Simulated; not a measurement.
# Mo2C, PBE: a self-consistent calculation at fixed positions

Program: an electronic-structure code (development build), plane waves with its own PAW datasets. The cell is a known structure type with other elements put in, at an estimated volume. It was generated, and needn't be a real material.

## Input

Lengths are in Å, energies in eV and positions fractional. Keys for the starting density, mixing and convergence are left out.

```yaml
crystal:
  lattice:
    - [3.014795, 0.0, 0.0]
    - [-1.507397, 2.610891, 0.0]
    - [0.0, 0.0, 4.801308]
  atoms:
    - { symbol: Mo, position: [0.3333, 0.6667, 0.25201] }
    - { symbol: Mo, position: [0.6667, 0.3333, 0.74799] }
    - { symbol: C, position: [0.0, 0.0, 0.0] }
kpoints:
  mp_grid: { grid: [7, 7, 4], shift: [0.0, 0.0, 0.0] }
magnetization:
  spin_polarized: false
scf:
  occupations: { method: fermi_dirac, width: 0.0886 }
  lower_state_search: "off"
hamiltonian:
  pseudopotentials: { kind: paw }
  xc: pbe
basis:
  ecutwfc: 420
```

## Result

- Free energy: -10163.1608 eV per cell, -3387.7203 eV per atom (its zero depends on the PAW datasets)
- Energy extrapolated to zero smearing: -10163.1358 eV per cell
- Valence electrons: 32
- k-points at the start of the run: 60
- Spin: not polarised

Electrons near each atom are the smooth valence density's integral over a sphere (radii in Å: Mo 1.40, C 1.06). The spheres may overlap, only waves up to 11 Å⁻¹ are summed, and the values aren't ionic charges.

| Atom | Electrons |
|---|---|
| Mo 1 | 12.96 |
| Mo 2 | 12.96 |
| C 3 | 4.18 |

Long-wave Fourier components of the smooth valence density, as its integral over the cell times exp(-iG·r), in electrons:

| h k l | d, Å | Re | Im |
|---|---|---|---|
| 0 0 1 | 4.801 | 2.91 | 0.00 |
| 0 1 0 | 2.611 | -4.54 | 0.00 |
| 1 0 0 | 2.611 | -4.54 | 0.00 |
| 1 -1 0 | 2.611 | -4.55 | 0.00 |
| 0 0 2 | 2.401 | -9.83 | 0.00 |
| 0 1 1 | 2.294 | 11.1 | 0.00 |
| 0 1 -1 | 2.294 | -7.76 | 0.00 |
| 1 0 1 | 2.294 | -7.76 | 0.00 |
| 1 0 -1 | 2.294 | 11.1 | 0.00 |
| 1 -1 1 | 2.294 | 11.1 | 0.00 |
| 1 -1 -1 | 2.294 | -7.75 | 0.00 |
| 0 1 2 | 1.767 | 4.17 | 0.00 |
| 0 1 -2 | 1.767 | 4.28 | 0.00 |
| 1 0 2 | 1.767 | 4.28 | 0.00 |

This state isn't known to be the ground state.
